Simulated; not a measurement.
# Rb2Au2Se2, PBE: a self-consistent calculation at fixed positions

Program: an electronic-structure code (development build), plane waves with its own PAW datasets. The cell is a known structure type with other elements put in, at an estimated volume. It was generated, and needn't be a real material.

## Input

Lengths are in Å, energies in eV and positions fractional. Keys for the starting density, mixing and convergence are left out.

```yaml
crystal:
  lattice:
    - [3.399799, 4.1577, 0.0]
    - [3.399799, -4.1577, 0.0]
    - [0.0, 0.0, -6.755558]
  atoms:
    - { symbol: Rb, position: [0.3753, 0.6247, 0.75] }
    - { symbol: Rb, position: [0.6247, 0.3753, 0.25] }
    - { symbol: Au, position: [0.0, 0.0, 0.0] }
    - { symbol: Au, position: [0.0, 0.0, 0.5] }
    - { symbol: Se, position: [0.8, 0.2, 0.75] }
    - { symbol: Se, position: [0.2, 0.8, 0.25] }
kpoints:
  mp_grid: { grid: [4, 4, 3], shift: [0.5, 0.5, 0.5] }
magnetization:
  spin_polarized: false
scf:
  occupations: { method: fermi_dirac }
  lower_state_search: "off"
hamiltonian:
  pseudopotentials: { kind: paw }
  xc: pbe
basis:
  ecutwfc: 420
```

## Result

- Free energy: -43775.8376 eV per cell, -7295.9729 eV per atom (its zero depends on the PAW datasets)
- Energy extrapolated to zero smearing: -43775.8376 eV per cell
- Valence electrons: 88
- k-points at the start of the run: 12
- Spin: not polarised

Electrons near each atom are the smooth valence density's integral over a sphere (radii in Å: Rb 1.40, Au 1.40, Se 1.40). The spheres may overlap, only waves up to 11 Å⁻¹ are summed, and the values aren't ionic charges.

| Atom | Electrons |
|---|---|
| Rb 1 | 7.46 |
| Rb 2 | 7.46 |
| Au 3 | 17.97 |
| Au 4 | 17.97 |
| Se 5 | 15.26 |
| Se 6 | 15.26 |

Long-wave Fourier components of the smooth valence density, as its integral over the cell times exp(-iG·r), in electrons:

| h k l | d, Å | Re | Im |
|---|---|---|---|
| 1 0 0 | 5.264 | 31.5 | 0.00 |
| 0 1 0 | 5.264 | 31.5 | 0.00 |
| 1 -1 0 | 4.158 | 8.18 | 0.00 |
| 0 1 1 | 4.152 | 16.5 | 0.00 |
| 0 1 -1 | 4.152 | -16.5 | 0.00 |
| 1 0 1 | 4.152 | -16.5 | 0.00 |
| 1 0 -1 | 4.152 | 16.5 | 0.00 |
| 1 -1 1 | 3.541 | -24.1 | 0.00 |
| 1 -1 -1 | 3.541 | 24.1 | 0.00 |
| 1 1 0 | 3.400 | 58.6 | 0.00 |
| 0 0 2 | 3.378 | -7.39 | 0.00 |
| 1 0 2 | 2.843 | 21.4 | 0.00 |
| 1 0 -2 | 2.843 | 21.4 | 0.00 |
| 0 1 2 | 2.843 | 21.4 | 0.00 |

This state isn't known to be the ground state.
